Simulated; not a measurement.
# MnCl2, PBE +U with spin-orbit coupling: a self-consistent calculation at fixed positions

Program: an electronic-structure code (development build), plane waves with its own PAW datasets. The cell is strained, with displaced atoms. It was generated, and needn't be a real material.

## Input

Lengths are in Å, energies in eV and positions fractional. Keys for the starting density, mixing and convergence are left out.

```yaml
crystal:
  lattice:
    - [3.829613, -0.10664, -0.022694]
    - [-2.007159, 3.304634, -0.029545]
    - [0.025715, -2.242137, 5.955626]
  atoms:
    - { symbol: Mn, position: [0.011327, 0.035535, 0.005922], spin: 4.5, spin_axis: [0.00404, -0.35233, 0.93587] }
    - { symbol: Cl, position: [0.194465, 0.471118, 0.73778] }
    - { symbol: Cl, position: [0.745973, 0.484303, 0.260117] }
kpoints:
  mp_grid: { grid: [6, 6, 3], shift: [0.5, 0.5, 0.0] }
magnetization:
  noncollinear: true
  spin_orbit: true
scf:
  occupations: { method: fermi_dirac, width: 0.0124 }
hamiltonian:
  pseudopotentials: { kind: paw_fr }
  xc: pbe
  hubbard:
    sites: [{ species: Mn, l: d, u_eff: 5.56 }]
    projectors: all-electron-ortho-atomic
basis:
  ecutwfc: 420
```

## Result

- Free energy: -6060.2989 eV per cell, -2020.0996 eV per atom (its zero depends on the PAW datasets)
- Energy extrapolated to zero smearing: -6060.2989 eV per cell
- Valence electrons: 29
- k-points at the start of the run: 108
- Spin: spinor wavefunctions
- Total spin moment of the cell: about (0.0, -1.8, 4.7) μB

Electrons near each atom are the smooth valence density's integral over a sphere (radii in Å: Mn 1.40, Cl 1.28). The spheres may overlap, only waves up to 11 Å⁻¹ are summed, and the values aren't ionic charges. The spin moments are the program's own, under a smooth weight round each atom that overlaps its neighbours', so an atom can show some of a neighbour's spin and they needn't add up to the total.

| Atom | Electrons | Spin moment (x, y, z), μB |
|---|---|---|
| Mn 1 | 13.60 | 0.02, -1.53, 4.08 |
| Cl 2 | 6.19 | 0.00, -0.02, 0.05 |
| Cl 3 | 6.21 | 0.00, -0.02, 0.06 |

Eigenvalues of the Hubbard occupation matrices (spin and orbital together):

- Mn 1 3d: 0.01 0.01 0.01 0.06 0.07 1.00 1.00 1.00 1.00 1.00

Long-wave Fourier components of the smooth valence density, as the integral over the cell of the density times exp(-iG·r), in electrons:

| h k l | d, Å | Re | Im |
|---|---|---|---|
| 0 0 1 | 5.927 | 12.3 | -0.48 |
| 1 -1 0 | 3.320 | 9.66 | 1.59 |
| 0 1 -1 | 3.208 | 10.6 | -1.94 |
| 1 -1 1 | 3.161 | 3.02 | 0.81 |
| 1 0 0 | 3.153 | 11.6 | -0.53 |
| 1 0 -1 | 3.048 | 3.30 | -1.65 |
| 0 1 0 | 3.025 | 3.00 | -3.30 |
| 0 0 2 | 2.963 | 3.32 | -0.86 |
| 1 -1 -1 | 2.688 | 15.3 | 2.05 |
| 0 1 -2 | 2.654 | 15.1 | -0.69 |
| 1 0 1 | 2.577 | 14.5 | 0.01 |
| 1 -1 2 | 2.452 | 10.1 | 0.77 |
| 1 0 -2 | 2.414 | 8.70 | -0.02 |
| 0 1 1 | 2.368 | 8.86 | -2.22 |

This state isn't known to be the ground state.
